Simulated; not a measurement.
# Yb8Tl4, PBE: a self-consistent calculation at fixed positions

Program: an electronic-structure code (development build), plane waves with its own PAW datasets. The cell matches entry 1523406 of the Crystallography Open Database, at 1.020 times its volume per atom.

## Input

Lengths are in Å, energies in eV and positions fractional. Keys for the starting density, mixing and convergence are left out.

```yaml
crystal:
  lattice:
    - [7.264543, 0.0, 0.0]
    - [0.0, 5.304717, 0.0]
    - [0.0, 0.0, 9.885697]
  atoms:
    - { symbol: Yb, position: [0.1693, 0.25, 0.0672] }
    - { symbol: Yb, position: [0.3307, 0.75, 0.5672] }
    - { symbol: Yb, position: [0.6693, 0.25, 0.4328] }
    - { symbol: Yb, position: [0.8307, 0.75, 0.9328] }
    - { symbol: Yb, position: [0.0318, 0.25, 0.6991] }
    - { symbol: Yb, position: [0.4682, 0.75, 0.1991] }
    - { symbol: Yb, position: [0.5318, 0.25, 0.8009] }
    - { symbol: Yb, position: [0.9682, 0.75, 0.3009] }
    - { symbol: Tl, position: [0.2271, 0.25, 0.3888] }
    - { symbol: Tl, position: [0.2729, 0.75, 0.8888] }
    - { symbol: Tl, position: [0.7271, 0.25, 0.1112] }
    - { symbol: Tl, position: [0.7729, 0.75, 0.6112] }
kpoints:
  mp_grid: { grid: [3, 4, 2], shift: [0.0, 0.5, 0.0] }
magnetization:
  spin_polarized: false
scf:
  occupations: { method: fermi_dirac }
  lower_state_search: "off"
hamiltonian:
  pseudopotentials: { kind: paw }
  xc: pbe
basis:
  ecutwfc: 420
```

## Result

- Free energy: -156140.8642 eV per cell, -13011.7387 eV per atom (its zero depends on the PAW datasets)
- Energy extrapolated to zero smearing: -156140.4334 eV per cell
- Valence electrons: 244
- k-points at the start of the run: 8
- Spin: not polarised

Electrons near each atom are the smooth valence density's integral over a sphere (radii in Å: Yb 1.40, Tl 1.40). The spheres may overlap, only waves up to 11 Å⁻¹ are summed, and the values aren't ionic charges.

| Atom | Electrons |
|---|---|
| Yb 1 | 21.99 |
| Yb 2 | 21.99 |
| Yb 3 | 21.99 |
| Yb 4 | 21.99 |
| Yb 5 | 21.96 |
| Yb 6 | 21.96 |
| Yb 7 | 21.96 |
| Yb 8 | 21.96 |
| Tl 9 | 11.39 |
| Tl 10 | 11.39 |
| Tl 11 | 11.39 |
| Tl 12 | 11.39 |

Long-wave Fourier components of the smooth valence density, as its integral over the cell times exp(-iG·r), in electrons:

| h k l | d, Å | Re | Im |
|---|---|---|---|
| 1 0 1 | 5.854 | 6.68 | 0.00 |
| 1 0 -1 | 5.854 | 6.68 | 0.00 |
| 0 0 2 | 4.943 | -4.20 | 0.00 |
| 0 1 1 | 4.674 | 17.7 | 0.00 |
| 0 1 -1 | 4.674 | -17.7 | 0.00 |
| 1 0 2 | 4.087 | -23.2 | 0.00 |
| 1 0 -2 | 4.087 | 23.2 | 0.00 |
| 1 1 1 | 3.931 | -28.3 | 0.00 |
| 1 1 -1 | 3.931 | -28.3 | 0.00 |
| 1 -1 1 | 3.931 | 28.3 | 0.00 |
| 1 -1 -1 | 3.931 | 28.3 | 0.00 |
| 2 0 0 | 3.632 | -3.56 | 0.00 |
| 2 0 1 | 3.409 | -4.28 | 0.00 |
| 2 0 -1 | 3.409 | 4.28 | 0.00 |

This state isn't known to be the ground state.
